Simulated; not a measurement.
# H8Br8, r2SCAN: a self-consistent calculation at fixed positions

Program: an electronic-structure code (development build), plane waves with its own PAW datasets. The cell is a known structure type with other elements put in, then strained and with its atoms displaced. It was generated, and needn't be a real material.

## Input

Lengths are in Å, energies in eV and positions fractional. Keys for the starting density, mixing and convergence are left out.

```yaml
crystal:
  lattice:
    - [-3.78924, 5.487539, 4.06225]
    - [4.447722, -5.497733, 4.079913]
    - [3.752102, 5.470094, -4.073046]
  atoms:
    - { symbol: H, position: [0.228476, 0.49973, 0.926075] }
    - { symbol: H, position: [0.426022, 0.99671, 0.233116] }
    - { symbol: H, position: [0.756123, 0.503013, 0.078099] }
    - { symbol: H, position: [0.5764, 0.999819, 0.776847] }
    - { symbol: H, position: [0.445255, 0.524053, 0.282579] }
    - { symbol: H, position: [0.765362, 0.975894, 0.41159] }
    - { symbol: H, position: [0.560852, 0.480693, 0.719774] }
    - { symbol: H, position: [0.24346, 0.018273, 0.588129] }
    - { symbol: Br, position: [0.230605, 0.499542, 0.739704] }
    - { symbol: Br, position: [0.233735, 0.002586, 0.23173] }
    - { symbol: Br, position: [0.759344, 0.496286, 0.260522] }
    - { symbol: Br, position: [0.764532, 0.998702, 0.769243] }
    - { symbol: Br, position: [0.24982, 0.530949, 0.283044] }
    - { symbol: Br, position: [0.749002, 0.971946, 0.217914] }
    - { symbol: Br, position: [0.748804, 0.466603, 0.715119] }
    - { symbol: Br, position: [0.245787, 0.02674, 0.778605] }
kpoints:
  mp_grid: { grid: [3, 3, 3], shift: [0.5, 0.5, 0.0] }
magnetization:
  spin_polarized: false
scf:
  occupations: { method: fermi_dirac }
  lower_state_search: "off"
hamiltonian:
  pseudopotentials: { kind: paw }
  xc: r2scan
basis:
  ecutwfc: 500
```

## Result

- Free energy: -22474.2955 eV per cell, -1404.6435 eV per atom (its zero depends on the PAW datasets)
- Energy extrapolated to zero smearing: -22474.2955 eV per cell
- Valence electrons: 64
- k-points at the start of the run: 14
- Spin: not polarised

Electrons near each atom are the smooth valence density's integral over a sphere (radii in Å: H 0.66, Br 1.40). The spheres may overlap, only waves up to 11 Å⁻¹ are summed, and the values aren't ionic charges.

| Atom | Electrons |
|---|---|
| H 1 | 0.67 |
| H 2 | 0.61 |
| H 3 | 0.67 |
| H 4 | 0.65 |
| H 5 | 0.59 |
| H 6 | 0.63 |
| H 7 | 0.61 |
| H 8 | 0.67 |
| Br 9 | 6.18 |
| Br 10 | 6.12 |
| Br 11 | 6.18 |
| Br 12 | 6.16 |
| Br 13 | 6.10 |
| Br 14 | 6.14 |
| Br 15 | 6.12 |
| Br 16 | 6.18 |

Long-wave Fourier components of the smooth valence density, as its integral over the cell times exp(-iG·r), in electrons:

| h k l | d, Å | Re | Im |
|---|---|---|---|
| 1 -1 0 | 6.572 | 0.08 | 0.01 |
| 0 0 1 | 6.530 | 0.32 | -0.01 |
| 1 0 0 | 6.529 | -0.58 | 0.06 |
| 0 1 0 | 6.018 | 0.07 | -0.14 |
| 1 0 -1 | 5.546 | -0.14 | -0.34 |
| 1 -1 1 | 5.479 | -0.25 | -0.01 |
| 1 -1 -1 | 4.086 | 0.43 | 0.43 |
| 1 1 -1 | 4.071 | -0.19 | 0.37 |
| 1 -2 1 | 4.064 | -0.22 | 0.22 |
| 1 0 1 | 4.039 | 0.55 | 0.43 |
| 2 -1 0 | 3.904 | -0.03 | 0.29 |
| 0 1 -2 | 3.892 | 0.10 | 0.12 |
| 1 -2 0 | 3.579 | 5.38 | 0.00 |
| 0 2 -1 | 3.569 | 0.81 | -0.05 |

This state isn't known to be the ground state.
